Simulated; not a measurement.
# Na4HgP2, a composed functional: a self-consistent calculation at fixed positions

Program: an electronic-structure code (development build), plane waves with its own PAW datasets. The cell is disordered. It was generated, and needn't be a real material.

## Input

Lengths are in Å, energies in eV and positions fractional. Keys for the starting density, mixing and convergence are left out.

```yaml
crystal:
  lattice:
    - [5.217762, -0.194389, 0.259059]
    - [0.772484, 5.888212, -1.005224]
    - [-0.289895, 0.149769, 6.141864]
  atoms:
    - { symbol: Na, position: [0.489286, 0.77626, 0.604152] }
    - { symbol: Na, position: [0.978465, 0.888001, 0.922907] }
    - { symbol: Hg, position: [0.083082, 0.306564, 0.554763] }
    - { symbol: P, position: [0.024107, 0.444008, 0.160099] }
    - { symbol: P, position: [0.364132, 0.196696, 0.890281] }
    - { symbol: Na, position: [0.506366, 0.629467, 0.084851] }
    - { symbol: Na, position: [0.598578, 0.170569, 0.312378] }
kpoints:
  mp_grid: { grid: [4, 3, 3], shift: [0.0, 0.0, 0.0] }
magnetization:
  spin_polarized: false
scf:
  occupations: { method: gaussian, width: 0.0398 }
  lower_state_search: "off"
hamiltonian:
  pseudopotentials: { kind: paw }
  xc:
    exchange: { pbe: { weight: 1.0, kappa: 1.139, mu: 0.2702 } }
    correlation: lda
basis:
  ecutwfc: 420
```

## Result

- Free energy: -21592.2003 eV per cell, -3084.6000 eV per atom (its zero depends on the PAW datasets)
- Energy extrapolated to zero smearing: -21592.1992 eV per cell
- Valence electrons: 66
- k-points at the start of the run: 19
- Spin: not polarised

Electrons near each atom are the smooth valence density's integral over a sphere (radii in Å: Na 1.40, Hg 1.40, P 1.39). The spheres may overlap, only waves up to 11 Å⁻¹ are summed, and the values aren't ionic charges.

| Atom | Electrons |
|---|---|
| Na 1 | 8.25 |
| Na 2 | 8.24 |
| Hg 3 | 18.58 |
| P 4 | 4.25 |
| P 5 | 4.32 |
| Na 6 | 8.31 |
| Na 7 | 8.27 |

Long-wave Fourier components of the smooth valence density, as its integral over the cell times exp(-iG·r), in electrons:

| h k l | d, Å | Re | Im |
|---|---|---|---|
| 0 0 1 | 6.081 | -6.65 | 2.20 |
| 0 1 0 | 5.935 | -2.77 | -9.74 |
| 1 0 0 | 5.209 | 1.62 | -6.34 |
| 0 1 -1 | 4.606 | 6.68 | 12.6 |
| 1 1 0 | 4.090 | -7.51 | -9.39 |
| 1 0 1 | 3.984 | 3.28 | 14.0 |
| 0 1 1 | 3.962 | -1.51 | 20.1 |
| 1 0 -1 | 3.929 | -11.6 | -3.77 |
| 1 -1 0 | 3.760 | 4.35 | 18.2 |
| 1 1 -1 | 3.548 | 7.92 | 16.4 |
| 1 -1 1 | 3.360 | 5.76 | -8.89 |
| 1 1 1 | 3.258 | 22.8 | 6.95 |
| 1 -1 -1 | 3.058 | 15.4 | -23.5 |
| 0 0 2 | 3.041 | 13.4 | -10.0 |

This state isn't known to be the ground state.
